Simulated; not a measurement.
# Cl2Yb2O2, B3LYP: a self-consistent calculation at fixed positions

Program: an electronic-structure code (development build), plane waves with its own PAW datasets. The cell is a known structure type with other elements put in, at an estimated volume. It was generated, and needn't be a real material.

## Input

Lengths are in Å, energies in eV and positions fractional. Keys for the starting density, mixing and convergence are left out.

```yaml
crystal:
  lattice:
    - [3.732297, 0.0, 0.0]
    - [0.0, 3.732297, 0.0]
    - [0.0, 0.0, 8.193953]
  atoms:
    - { symbol: Cl, position: [0.0, 0.5, 0.67] }
    - { symbol: Cl, position: [0.5, 0.0, 0.33] }
    - { symbol: Yb, position: [0.0, 0.5, 0.133] }
    - { symbol: Yb, position: [0.5, 0.0, 0.867] }
    - { symbol: O, position: [0.0, 0.0, 0.0] }
    - { symbol: O, position: [0.5, 0.5, 0.0] }
kpoints:
  mp_grid: { grid: [3, 3, 1], shift: [0, 0, 0] }
magnetization:
  spin_polarized: false
scf:
  occupations: { method: fermi_dirac, width: 0.0672 }
hamiltonian:
  pseudopotentials: { kind: paw }
  xc: b3lyp
basis:
  ecutwfc: 420
```

## Result

The hybrid ran on the mesh above. Its free energy and density were then corrected to a 5×5×3 mesh, by adding the change that a BLYP run showed between the two meshes.

- Free energy: -30930.3753 eV per cell, -5155.0626 eV per atom (its zero depends on the PAW datasets)
- Valence electrons: 74
- k-points at the start of the run: 3
- Spin: not polarised

Electrons near each atom are the smooth valence density's integral over a sphere (radii in Å: Cl 1.28, Yb 1.40, O 0.95). The spheres may overlap, only waves up to 11 Å⁻¹ are summed, and the values aren't ionic charges.

| Atom | Electrons |
|---|---|
| Cl 1 | 6.22 |
| Cl 2 | 6.22 |
| Yb 3 | 22.16 |
| Yb 4 | 22.16 |
| O 5 | 5.84 |
| O 6 | 5.84 |

Long-wave Fourier components of the smooth valence density, as the integral over the cell of the density times exp(-iG·r), in electrons:

| h k l | d, Å | Re | Im |
|---|---|---|---|
| 0 0 1 | 8.194 | 35.4 | 0.00 |
| 0 0 2 | 4.097 | 1.63 | 0.00 |
| 0 1 1 | 3.397 | 0.00 | 18.5 |
| 0 1 -1 | 3.397 | 0.00 | -18.5 |
| 1 0 1 | 3.397 | 0.00 | -18.5 |
| 1 0 -1 | 3.397 | 0.00 | 18.5 |
| 0 1 2 | 2.759 | 0.00 | 36.2 |
| 0 1 -2 | 2.759 | 0.00 | -36.2 |
| 1 0 2 | 2.759 | 0.00 | -36.2 |
| 1 0 -2 | 2.759 | 0.00 | 36.2 |
| 0 0 3 | 2.731 | -10.3 | 0.00 |
| 1 1 0 | 2.639 | -27.4 | 0.00 |
| 1 -1 0 | 2.639 | -27.4 | 0.00 |
| 1 1 1 | 2.512 | -9.00 | 0.00 |

A later search on this cell and these settings reached a state 11 meV per atom lower, so the state above isn't the ground state.
